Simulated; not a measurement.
# Co2FeBC5N6, r2SCAN: a self-consistent calculation at fixed positions

Program: an electronic-structure code (development build), plane waves with its own PAW datasets. The cell is a crystal's, with a point defect. It was generated, and needn't be a real material.

## Input

Lengths are in Å, energies in eV and positions fractional. Keys for the starting density, mixing and convergence are left out.

```yaml
crystal:
  lattice:
    - [-0.009361, 4.980601, 4.98362]
    - [4.978652, -0.006856, 4.981116]
    - [4.974982, 4.974427, -0.003187]
  atoms:
    - { symbol: Co, position: [0.498464, 0.512544, 0.483167], spin: 3.0 }
    - { symbol: Co, position: [0.26208, 0.247666, 0.24788], spin: 3.0 }
    - { symbol: Fe, position: [0.004598, 0.028914, 0.991314], spin: 4.0 }
    - { symbol: B, position: [0.789016, 0.168723, 0.197558], spin: 0.0 }
    - { symbol: C, position: [0.813847, 0.19475, 0.797838], spin: 0.0 }
    - { symbol: C, position: [0.196755, 0.832, 0.806008], spin: 0.0 }
    - { symbol: C, position: [0.208621, 0.817219, 0.168487], spin: 0.0 }
    - { symbol: C, position: [0.820914, 0.804, 0.187809], spin: 0.0 }
    - { symbol: C, position: [0.182034, 0.184831, 0.809645], spin: 0.0 }
    - { symbol: "N", position: [0.667954, 0.346074, 0.321475], spin: 0.0 }
    - { symbol: "N", position: [0.704778, 0.292846, 0.674346], spin: 0.0 }
    - { symbol: "N", position: [0.322273, 0.662762, 0.716914], spin: 0.0 }
    - { symbol: "N", position: [0.331693, 0.67949, 0.295543], spin: 0.0 }
    - { symbol: "N", position: [0.694505, 0.681875, 0.300151], spin: 0.0 }
    - { symbol: "N", position: [0.335899, 0.293163, 0.683728], spin: 0.0 }
kpoints:
  mp_grid: { grid: [3, 3, 3], shift: [0.0, 0.0, 0.5] }
magnetization:
  spin_polarized: true
scf:
  occupations: { method: fermi_dirac }
hamiltonian:
  pseudopotentials: { kind: paw }
  xc: r2scan
total_charge: -1
basis:
  ecutwfc: 500
```

## Result

- Free energy: -18455.3445 eV per cell, -1230.3563 eV per atom (its zero depends on the PAW datasets)
- Energy extrapolated to zero smearing: -18455.2915 eV per cell
- Valence electrons: 104
- k-points at the start of the run: 14
- Spin: collinear
- Total spin moment of the cell: about 2.3 μB

Electrons near each atom are the smooth valence density's integral over a sphere (radii in Å: Co 1.39, Fe 1.40, B 1.15, C 1.06, N 1.02). The spheres may overlap, only waves up to 11 Å⁻¹ are summed, and the values aren't ionic charges. The spin moments are the program's own, from other spheres that don't overlap.

| Atom | Electrons | Spin moment, μB |
|---|---|---|
| Co 1 | 18.81 | -0.05 |
| Co 2 | 15.68 | 2.31 |
| Fe 3 | 17.88 | -0.01 |
| B 4 | 3.14 | 0.01 |
| C 5 | 4.63 | 0.00 |
| C 6 | 4.09 | 0.00 |
| C 7 | 4.31 | 0.00 |
| C 8 | 4.28 | 0.00 |
| C 9 | 4.36 | 0.00 |
| N 10 | 5.05 | -0.15 |
| N 11 | 5.38 | 0.00 |
| N 12 | 5.07 | 0.01 |
| N 13 | 5.30 | 0.00 |
| N 14 | 5.27 | 0.00 |
| N 15 | 5.10 | 0.00 |

Long-wave Fourier components of the smooth valence density, as its integral over the cell times exp(-iG·r), in electrons:

| h k l | d, Å | Re | Im |
|---|---|---|---|
| 1 0 0 | 5.760 | -6.84 | -16.1 |
| 0 1 0 | 5.756 | -4.16 | -16.4 |
| 0 0 1 | 5.750 | -2.89 | -15.0 |
| 1 1 1 | 5.745 | -3.23 | 13.3 |
| 1 1 0 | 4.984 | 32.2 | -3.96 |
| 0 1 1 | 4.981 | 34.9 | 3.21 |
| 1 0 1 | 4.981 | 32.1 | 1.95 |
| 1 -1 0 | 3.527 | 35.7 | 0.50 |
| 1 0 -1 | 3.525 | 34.5 | -6.67 |
| 0 1 -1 | 3.523 | 31.4 | -4.56 |
| 2 1 1 | 3.523 | 33.1 | -3.24 |
| 1 2 1 | 3.521 | 36.0 | -3.65 |
| 1 1 2 | 3.518 | 34.7 | 1.77 |
| 1 -1 -1 | 3.007 | 1.87 | 16.4 |

This state isn't known to be the ground state.
